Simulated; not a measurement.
# ZrCs2Cl6, a composed functional: a self-consistent calculation at fixed positions

Program: an electronic-structure code (development build), plane waves with its own PAW datasets. The cell is strained, with displaced atoms. It was generated, and needn't be a real material.

## Input

Lengths are in Å, energies in eV and positions fractional. Keys for the starting density, mixing and convergence are left out.

```yaml
crystal:
  lattice:
    - [-0.17587, 5.262, 4.972773]
    - [5.248906, -0.189817, 4.98672]
    - [5.169872, 5.196912, -0.110783]
  atoms:
    - { symbol: Zr, position: [0.004476, 0.988832, 0.007141] }
    - { symbol: Cs, position: [0.260487, 0.264457, 0.224192] }
    - { symbol: Cs, position: [0.733357, 0.742871, 0.787145] }
    - { symbol: Cl, position: [0.733332, 0.262636, 0.232413] }
    - { symbol: Cl, position: [0.227834, 0.783418, 0.217226] }
    - { symbol: Cl, position: [0.221386, 0.77735, 0.738948] }
    - { symbol: Cl, position: [0.760534, 0.192299, 0.813067] }
    - { symbol: Cl, position: [0.223866, 0.255117, 0.747458] }
    - { symbol: Cl, position: [0.770523, 0.785037, 0.235686] }
kpoints:
  mp_grid: { grid: [3, 3, 3], shift: [0.0, 0.0, 0.5] }
magnetization:
  spin_polarized: false
scf:
  occupations: { method: fermi_dirac }
  lower_state_search: "off"
hamiltonian:
  pseudopotentials: { kind: paw }
  xc: { exchange: { pbe: 0.32, slater: 0.68 }, correlation: lyp }
basis:
  ecutwfc: 420
```

## Result

- Free energy: -21383.4707 eV per cell, -2375.9412 eV per atom (its zero depends on the PAW datasets)
- Energy extrapolated to zero smearing: -21383.4707 eV per cell
- Valence electrons: 72
- k-points at the start of the run: 14
- Spin: not polarised

Electrons near each atom are the smooth valence density's integral over a sphere (radii in Å: Zr 1.40, Cs 1.40, Cl 1.28). The spheres may overlap, only waves up to 11 Å⁻¹ are summed, and the values aren't ionic charges.

| Atom | Electrons |
|---|---|
| Zr 1 | 10.32 |
| Cs 2 | 6.65 |
| Cs 3 | 6.65 |
| Cl 4 | 6.17 |
| Cl 5 | 6.27 |
| Cl 6 | 6.18 |
| Cl 7 | 6.27 |
| Cl 8 | 6.20 |
| Cl 9 | 6.32 |

Long-wave Fourier components of the smooth valence density, as the integral over the cell of the density times exp(-iG·r), in electrons:

| h k l | d, Å | Re | Im |
|---|---|---|---|
| 0 1 0 | 6.122 | 13.7 | 0.59 |
| 1 0 0 | 6.101 | 11.9 | -0.12 |
| 0 0 1 | 6.013 | 16.3 | -0.73 |
| 1 1 1 | 5.840 | 12.9 | -0.12 |
| 1 0 1 | 5.319 | 9.01 | 3.59 |
| 0 1 1 | 5.292 | 8.33 | 0.32 |
| 1 1 0 | 5.033 | 8.57 | 3.01 |
| 1 -1 0 | 3.845 | 7.84 | -1.15 |
| 0 1 -1 | 3.702 | 7.98 | -0.67 |
| 1 0 -1 | 3.683 | 6.17 | 1.56 |
| 1 1 2 | 3.664 | 7.13 | -2.07 |
| 1 2 1 | 3.612 | 6.79 | 2.49 |
| 2 1 1 | 3.611 | 6.95 | 1.65 |
| 1 -1 1 | 3.249 | 2.87 | -0.05 |

This state isn't known to be the ground state.
